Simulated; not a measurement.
# Ir4Cm2, r2SCAN: a self-consistent calculation at fixed positions

Program: an electronic-structure code (development build), plane waves with its own PAW datasets. The cell matches entry 1524325 of the Crystallography Open Database, at 1.014 times its volume per atom.

## Input

Lengths are in Å, energies in eV and positions fractional. Keys for the starting density, mixing and convergence are left out.

```yaml
crystal:
  lattice:
    - [0.0, 3.797968, 3.797968]
    - [3.797968, 0.0, 3.797968]
    - [3.797968, 3.797968, 0.0]
  atoms:
    - { symbol: Ir, position: [0.625, 0.625, 0.625] }
    - { symbol: Ir, position: [0.125, 0.625, 0.625] }
    - { symbol: Ir, position: [0.625, 0.625, 0.125] }
    - { symbol: Ir, position: [0.625, 0.125, 0.625] }
    - { symbol: Cm, position: [0.0, 0.0, 0.0] }
    - { symbol: Cm, position: [0.25, 0.25, 0.25] }
kpoints:
  mp_grid: { grid: [4, 4, 4], shift: [0.0, 0.0, 0.0] }
magnetization:
  spin_polarized: false
scf:
  occupations: { method: gaussian, width: 0.0737 }
  lower_state_search: standard
hamiltonian:
  pseudopotentials: { kind: paw }
  xc: r2scan
basis:
  ecutwfc: 500
```

## Result

- Free energy: -80187.3872 eV per cell, -13364.5645 eV per atom (its zero depends on the PAW datasets)
- Energy extrapolated to zero smearing: -80187.3744 eV per cell
- Valence electrons: 104
- k-points at the start of the run: 36 (the crystal's symmetry wasn't imposed)
- Spin: not polarised

Electrons near each atom are the smooth valence density's integral over a sphere (radii in Å: Ir 1.40, Cm 1.40). The spheres may overlap, only waves up to 11 Å⁻¹ are summed, and the values aren't ionic charges.

| Atom | Electrons |
|---|---|
| Ir 1 | 16.13 |
| Ir 2 | 16.13 |
| Ir 3 | 16.13 |
| Ir 4 | 16.13 |
| Cm 5 | 15.54 |
| Cm 6 | 15.54 |

Long-wave Fourier components of the smooth valence density, as its integral over the cell times exp(-iG·r), in electrons:

| h k l | d, Å | Re | Im |
|---|---|---|---|
| 1 1 1 | 4.386 | -5.52 | -5.52 |
| 0 0 1 | 4.386 | -5.52 | 5.52 |
| 0 1 0 | 4.386 | -5.52 | 5.52 |
| 1 0 0 | 4.386 | -5.52 | 5.52 |
| 1 1 2 | 2.686 | 16.8 | 0.00 |
| 1 -1 0 | 2.686 | 16.8 | 0.00 |
| 0 1 -1 | 2.686 | 16.8 | 0.00 |
| 1 0 -1 | 2.686 | 16.8 | 0.00 |
| 1 2 1 | 2.686 | 16.8 | 0.00 |
| 2 1 1 | 2.686 | 16.8 | 0.00 |
| 1 -1 1 | 2.290 | 16.9 | -16.9 |
| 1 -1 -1 | 2.290 | 16.9 | 16.9 |
| 0 1 2 | 2.290 | 16.9 | 16.9 |
| 0 2 1 | 2.290 | 16.9 | 16.9 |

This state isn't known to be the ground state.
